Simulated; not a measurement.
# Ge2Nd2Co2, a composed functional: a self-consistent calculation at fixed positions

Program: an electronic-structure code (development build), plane waves with its own PAW datasets. The cell is strained, with displaced atoms. It was generated, and needn't be a real material.

## Input

Lengths are in Å, energies in eV and positions fractional. Keys for the starting density, mixing and convergence are left out.

```yaml
crystal:
  lattice:
    - [4.109829, 0.015026, 0.028584]
    - [0.015026, 4.205909, 0.077957]
    - [0.046846, 0.127763, 6.920116]
  atoms:
    - { symbol: Ge, position: [0.991857, 0.489328, 0.78103] }
    - { symbol: Ge, position: [0.490327, 0.013811, 0.168509] }
    - { symbol: Nd, position: [0.074504, 0.514448, 0.318741] }
    - { symbol: Nd, position: [0.541207, 0.998485, 0.688908] }
    - { symbol: Co, position: [0.948791, 0.975846, 0.009997] }
    - { symbol: Co, position: [0.498999, 0.49702, 0.008099] }
kpoints:
  mp_grid: { grid: [5, 4, 3], shift: [0.5, 0.0, 0.0] }
magnetization:
  spin_polarized: false
scf:
  occupations: { method: fermi_dirac }
  lower_state_search: "off"
hamiltonian:
  pseudopotentials: { kind: paw }
  xc: { exchange: { rpbe: 0.2, rpw86: 0.8 }, correlation: lyp }
basis:
  ecutwfc: 420
```

## Result

- Free energy: -33687.0939 eV per cell, -5614.5156 eV per atom (its zero depends on the PAW datasets)
- Energy extrapolated to zero smearing: -33686.6080 eV per cell
- Valence electrons: 90
- k-points at the start of the run: 31
- Spin: not polarised

Electrons near each atom are the smooth valence density's integral over a sphere (radii in Å: Ge 1.40, Nd 1.40, Co 1.39). The spheres may overlap, only waves up to 11 Å⁻¹ are summed, and the values aren't ionic charges.

| Atom | Electrons |
|---|---|
| Ge 1 | 13.16 |
| Ge 2 | 13.46 |
| Nd 3 | 11.60 |
| Nd 4 | 11.61 |
| Co 5 | 16.89 |
| Co 6 | 16.85 |

Long-wave Fourier components of the smooth valence density, as its integral over the cell times exp(-iG·r), in electrons:

| h k l | d, Å | Re | Im |
|---|---|---|---|
| 0 0 1 | 6.916 | 31.4 | -0.17 |
| 0 1 0 | 4.204 | -0.16 | 1.10 |
| 1 0 0 | 4.109 | -1.39 | 2.59 |
| 0 1 1 | 3.652 | 3.98 | -4.27 |
| 1 0 1 | 3.554 | -9.99 | 10.9 |
| 0 1 -1 | 3.535 | 2.70 | 6.22 |
| 1 0 -1 | 3.512 | 2.03 | -1.33 |
| 0 0 2 | 3.458 | 0.85 | -7.63 |
| 1 1 0 | 2.949 | -7.10 | 10.1 |
| 1 -1 0 | 2.929 | -6.24 | 4.72 |
| 1 1 1 | 2.748 | 23.8 | 1.01 |
| 0 1 2 | 2.720 | 2.50 | -17.6 |
| 1 -1 -1 | 2.712 | 22.6 | 2.56 |
| 1 -1 1 | 2.681 | 21.0 | -2.81 |

This state isn't known to be the ground state.
